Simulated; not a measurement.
# Li2Zn2, a composed functional: a self-consistent calculation at fixed positions

Program: an electronic-structure code (development build), plane waves with its own PAW datasets. The cell matches entry 1539532 of the Crystallography Open Database, at 0.969 times its volume per atom.

## Input

Lengths are in Å, energies in eV and positions fractional. Keys for the starting density, mixing and convergence are left out.

```yaml
crystal:
  lattice:
    - [0.0, 3.078119, 3.078119]
    - [3.078119, 0.0, 3.078119]
    - [3.078119, 3.078119, 0.0]
  atoms:
    - { symbol: Li, position: [0.0, 0.0, 0.0] }
    - { symbol: Li, position: [0.25, 0.25, 0.25] }
    - { symbol: Zn, position: [0.5, 0.5, 0.5] }
    - { symbol: Zn, position: [0.75, 0.75, 0.75] }
kpoints:
  mp_grid: { grid: [5, 5, 5], shift: [0.0, 0.0, 0.0] }
magnetization:
  spin_polarized: false
scf:
  occupations: { method: fermi_dirac }
  lower_state_search: "off"
hamiltonian:
  pseudopotentials: { kind: paw }
  xc:
    exchange: { pbe: { weight: 1.0, kappa: 0.632, mu: 0.2661 } }
    correlation: pbe
basis:
  ecutwfc: 420
```

## Result

- Free energy: -7081.3231 eV per cell, -1770.3308 eV per atom (its zero depends on the PAW datasets)
- Energy extrapolated to zero smearing: -7081.2981 eV per cell
- Valence electrons: 30
- k-points at the start of the run: 10
- Spin: not polarised

Electrons near each atom are the smooth valence density's integral over a sphere (radii in Å: Li 1.40, Zn 1.40). The spheres may overlap, only waves up to 11 Å⁻¹ are summed, and the values aren't ionic charges.

| Atom | Electrons |
|---|---|
| Li 1 | 2.78 |
| Li 2 | 2.78 |
| Zn 3 | 11.27 |
| Zn 4 | 11.27 |

Long-wave Fourier components of the smooth valence density, as its integral over the cell times exp(-iG·r), in electrons:

| h k l | d, Å | Re | Im |
|---|---|---|---|
| 0 0 1 | 3.554 | -7.15 | 7.15 |
| 0 1 0 | 3.554 | -7.15 | 7.15 |
| 1 0 0 | 3.554 | -7.15 | 7.15 |
| 1 1 1 | 3.554 | -7.15 | -7.15 |
| 0 1 -1 | 2.177 | 16.7 | 0.00 |
| 1 0 -1 | 2.177 | 16.7 | 0.00 |
| 1 1 2 | 2.177 | 16.7 | 0.00 |
| 1 2 1 | 2.177 | 16.7 | 0.00 |
| 1 -1 0 | 2.177 | 16.7 | 0.00 |
| 2 1 1 | 2.177 | 16.7 | 0.00 |
| 0 1 2 | 1.856 | -4.51 | -4.51 |
| 0 2 1 | 1.856 | -4.51 | -4.51 |
| 1 0 2 | 1.856 | -4.51 | -4.51 |
| 1 1 -1 | 1.856 | -4.51 | 4.51 |

This state isn't known to be the ground state.
